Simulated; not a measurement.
# Pr2H4, PBE: a self-consistent calculation at fixed positions

Program: an electronic-structure code (development build), plane waves with its own PAW datasets. The cell is strained, with displaced atoms. It was generated, and needn't be a real material.

## Input

Lengths are in Å, energies in eV and positions fractional. Keys for the starting density, mixing and convergence are left out.

```yaml
crystal:
  lattice:
    - [-2.747558, 5.469017, 2.743273]
    - [2.744897, -0.006892, 2.754397]
    - [2.727435, 2.719162, 0.010571]
  atoms:
    - { symbol: Pr, position: [0.045246, 0.027396, 0.995843] }
    - { symbol: Pr, position: [0.48969, 0.561438, 0.022232] }
    - { symbol: H, position: [0.156118, 0.441585, 0.201508] }
    - { symbol: H, position: [0.618918, 0.894742, 0.221414] }
    - { symbol: H, position: [0.379752, 0.159795, 0.763185] }
    - { symbol: H, position: [0.880522, 0.648077, 0.784845] }
kpoints:
  mp_grid: { grid: [3, 5, 6], shift: [0.5, 0.5, 0.5] }
magnetization:
  spin_polarized: false
scf:
  occupations: { method: fermi_dirac }
  lower_state_search: "off"
hamiltonian:
  pseudopotentials: { kind: paw }
  xc: pbe
basis:
  ecutwfc: 420
```

## Result

- Free energy: -13934.3938 eV per cell, -2322.3990 eV per atom (its zero depends on the PAW datasets)
- Energy extrapolated to zero smearing: -13933.9540 eV per cell
- Valence electrons: 30
- k-points at the start of the run: 45
- Spin: not polarised

Electrons near each atom are the smooth valence density's integral over a sphere (radii in Å: Pr 1.40, H 0.66). The spheres may overlap, only waves up to 11 Å⁻¹ are summed, and the values aren't ionic charges.

| Atom | Electrons |
|---|---|
| Pr 1 | 10.41 |
| Pr 2 | 10.44 |
| H 3 | 0.71 |
| H 4 | 0.67 |
| H 5 | 0.71 |
| H 6 | 0.65 |

Long-wave Fourier components of the smooth valence density, as the integral over the cell of the density times exp(-iG·r), in electrons:

| h k l | d, Å | Re | Im |
|---|---|---|---|
| 1 0 0 | 6.327 | -0.58 | -3.81 |
| 0 1 0 | 3.315 | 0.22 | 1.55 |
| 0 1 1 | 3.300 | 0.87 | 2.37 |
| 1 0 1 | 3.284 | -0.16 | -0.97 |
| 1 -1 0 | 3.172 | 11.3 | 1.93 |
| 2 0 0 | 3.164 | 10.8 | -2.37 |
| 1 1 1 | 3.162 | 10.4 | -5.05 |
| 0 0 1 | 3.145 | 12.4 | -0.64 |
| 1 1 0 | 2.746 | 6.43 | -2.97 |
| 1 -1 -1 | 2.737 | 6.15 | 1.72 |
| 2 0 1 | 2.728 | 6.29 | -2.41 |
| 2 -1 0 | 2.518 | 0.27 | -3.78 |
| 2 1 1 | 2.514 | -0.52 | -1.52 |
| 1 0 -1 | 2.505 | 0.04 | -2.26 |

This state isn't known to be the ground state. Spin polarisation was switched off, and a magnetic state may lie much lower.
